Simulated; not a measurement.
# V2Fe2O8Br2, a composed functional: a self-consistent calculation at fixed positions

Program: an electronic-structure code (development build), plane waves with its own PAW datasets. The cell is a known structure type with other elements put in, then strained and with its atoms displaced. It was generated, and needn't be a real material.

## Input

Lengths are in Å, energies in eV and positions fractional. Keys for the starting density, mixing and convergence are left out.

```yaml
crystal:
  lattice:
    - [3.000842, 4.651485, -0.073126]
    - [3.140928, -4.743034, 0.14697]
    - [-0.081844, 0.159421, -6.856162]
  atoms:
    - { symbol: V, position: [0.84914, 0.150132, 0.754707] }
    - { symbol: V, position: [0.153535, 0.861192, 0.250495] }
    - { symbol: Fe, position: [0.507062, 0.503458, 0.000453] }
    - { symbol: Fe, position: [0.494041, 0.499364, 0.499357] }
    - { symbol: O, position: [0.740335, 0.771468, 0.752676] }
    - { symbol: O, position: [0.269981, 0.228712, 0.246258] }
    - { symbol: O, position: [0.773787, 0.730516, 0.251865] }
    - { symbol: O, position: [0.225188, 0.272874, 0.749126] }
    - { symbol: O, position: [0.256138, 0.741752, 0.474782] }
    - { symbol: O, position: [0.751482, 0.257458, 0.960819] }
    - { symbol: O, position: [0.738787, 0.259654, 0.533964] }
    - { symbol: O, position: [0.259645, 0.741273, 0.038986] }
    - { symbol: Br, position: [0.167911, 0.832649, 0.752022] }
    - { symbol: Br, position: [0.83212, 0.160739, 0.248468] }
kpoints:
  mp_grid: { grid: [4, 4, 3], shift: [0.0, 0.0, 0.5] }
magnetization:
  spin_polarized: false
scf:
  occupations: { method: fermi_dirac }
  lower_state_search: "off"
hamiltonian:
  pseudopotentials: { kind: paw }
  xc:
    exchange: { pbe: { weight: 1.0, kappa: 0.789, mu: 0.1054 } }
    correlation: { pbe: { weight: 1.0, beta: 0.0572 } }
basis:
  ecutwfc: 420
```

## Result

- Free energy: -24529.3036 eV per cell, -1752.0931 eV per atom (its zero depends on the PAW datasets)
- Energy extrapolated to zero smearing: -24528.9388 eV per cell
- Valence electrons: 120
- k-points at the start of the run: 26
- Spin: not polarised

Electrons near each atom are the smooth valence density's integral over a sphere (radii in Å: V 1.40, Fe 1.40, O 0.95, Br 1.40). The spheres may overlap, only waves up to 11 Å⁻¹ are summed, and the values aren't ionic charges.

| Atom | Electrons |
|---|---|
| V 1 | 13.41 |
| V 2 | 13.12 |
| Fe 3 | 14.93 |
| Fe 4 | 14.94 |
| O 5 | 5.47 |
| O 6 | 5.50 |
| O 7 | 5.49 |
| O 8 | 5.50 |
| O 9 | 5.52 |
| O 10 | 5.64 |
| O 11 | 5.51 |
| O 12 | 5.57 |
| Br 13 | 6.04 |
| Br 14 | 6.02 |

Long-wave Fourier components of the smooth valence density, as its integral over the cell times exp(-iG·r), in electrons:

| h k l | d, Å | Re | Im |
|---|---|---|---|
| 0 0 1 | 6.849 | 0.42 | 0.20 |
| 0 1 0 | 5.207 | -10.7 | -0.13 |
| 1 0 0 | 5.070 | -10.8 | 0.04 |
| 1 -1 0 | 4.692 | 15.8 | 0.12 |
| 0 1 -1 | 4.238 | -12.3 | 0.75 |
| 1 0 1 | 4.087 | -12.6 | 1.91 |
| 1 0 -1 | 4.064 | 13.5 | 0.67 |
| 0 1 1 | 4.058 | 12.9 | -0.75 |
| 1 -1 1 | 3.957 | -16.0 | -0.82 |
| 1 -1 -1 | 3.790 | 16.1 | 1.08 |
| 0 0 2 | 3.425 | -2.44 | 0.15 |
| 1 1 0 | 3.069 | 44.6 | -0.72 |
| 0 1 -2 | 2.922 | -36.5 | 0.35 |
| 1 0 2 | 2.846 | -36.3 | 0.50 |

This state isn't known to be the ground state.
